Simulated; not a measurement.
# O6B2Sc2, a composed functional: a self-consistent calculation at fixed positions

Program: an electronic-structure code (development build), plane waves with its own PAW datasets. The cell is disordered. It was generated, and needn't be a real material.

## Input

Lengths are in Å, energies in eV and positions fractional. Keys for the starting density, mixing and convergence are left out.

```yaml
crystal:
  lattice:
    - [4.941371, 0.453442, 0.296903]
    - [-0.095887, 4.248945, 0.021374]
    - [-0.314835, 0.915854, 4.948305]
  atoms:
    - { symbol: O, position: [0.096271, 0.851597, 0.854439] }
    - { symbol: O, position: [0.754818, 0.476062, 0.638428] }
    - { symbol: O, position: [0.671534, 0.365607, 0.334576] }
    - { symbol: O, position: [0.167383, 0.315131, 0.847042] }
    - { symbol: O, position: [0.011566, 0.268224, 0.488243] }
    - { symbol: O, position: [0.387074, 0.4223, 0.077376] }
    - { symbol: B, position: [0.812704, 0.946215, 0.353513] }
    - { symbol: B, position: [0.952575, 0.555067, 0.130574] }
    - { symbol: Sc, position: [0.597289, 0.975067, 0.89177] }
    - { symbol: Sc, position: [0.298339, 0.720542, 0.441423] }
kpoints:
  mp_grid: { grid: [4, 4, 4], shift: [0.0, 0.0, 0.0] }
magnetization:
  spin_polarized: false
scf:
  occupations: { method: cold, width: 0.1431 }
  lower_state_search: "off"
hamiltonian:
  pseudopotentials: { kind: paw }
  xc: { exchange: r2scan, correlation: pbe }
basis:
  ecutwfc: 500
```

## Result

- Free energy: -7986.9304 eV per cell, -798.6930 eV per atom (its zero depends on the PAW datasets)
- Energy extrapolated to zero smearing: -7986.9309 eV per cell
- Valence electrons: 64
- k-points at the start of the run: 36
- Spin: not polarised

Electrons near each atom are the smooth valence density's integral over a sphere (radii in Å: O 0.95, B 1.15, Sc 1.40). The spheres may overlap, only waves up to 11 Å⁻¹ are summed, and the values aren't ionic charges.

| Atom | Electrons |
|---|---|
| O 1 | 5.53 |
| O 2 | 5.51 |
| O 3 | 5.56 |
| O 4 | 5.45 |
| O 5 | 5.55 |
| O 6 | 5.52 |
| B 7 | 2.41 |
| B 8 | 2.35 |
| Sc 9 | 9.28 |
| Sc 10 | 9.33 |

Long-wave Fourier components of the smooth valence density, as the integral over the cell of the density times exp(-iG·r), in electrons:

| h k l | d, Å | Re | Im |
|---|---|---|---|
| 1 0 0 | 4.959 | -0.65 | -2.23 |
| 0 0 1 | 4.952 | -1.54 | 4.33 |
| 0 1 0 | 4.165 | -6.15 | -2.28 |
| 0 1 1 | 3.530 | 6.18 | 5.68 |
| 1 0 1 | 3.505 | -4.42 | 1.41 |
| 1 0 -1 | 3.504 | -5.63 | -6.92 |
| 1 1 0 | 3.301 | 4.94 | -1.04 |
| 1 -1 0 | 3.088 | -5.35 | 3.50 |
| 1 1 1 | 2.958 | -8.35 | 4.92 |
| 0 1 -1 | 2.928 | 7.12 | -6.11 |
| 1 -1 -1 | 2.801 | 7.28 | 0.15 |
| 1 1 -1 | 2.576 | -11.6 | 20.4 |
| 2 0 0 | 2.480 | -4.36 | -7.73 |
| 0 0 2 | 2.476 | 5.57 | 13.0 |

This state isn't known to be the ground state.
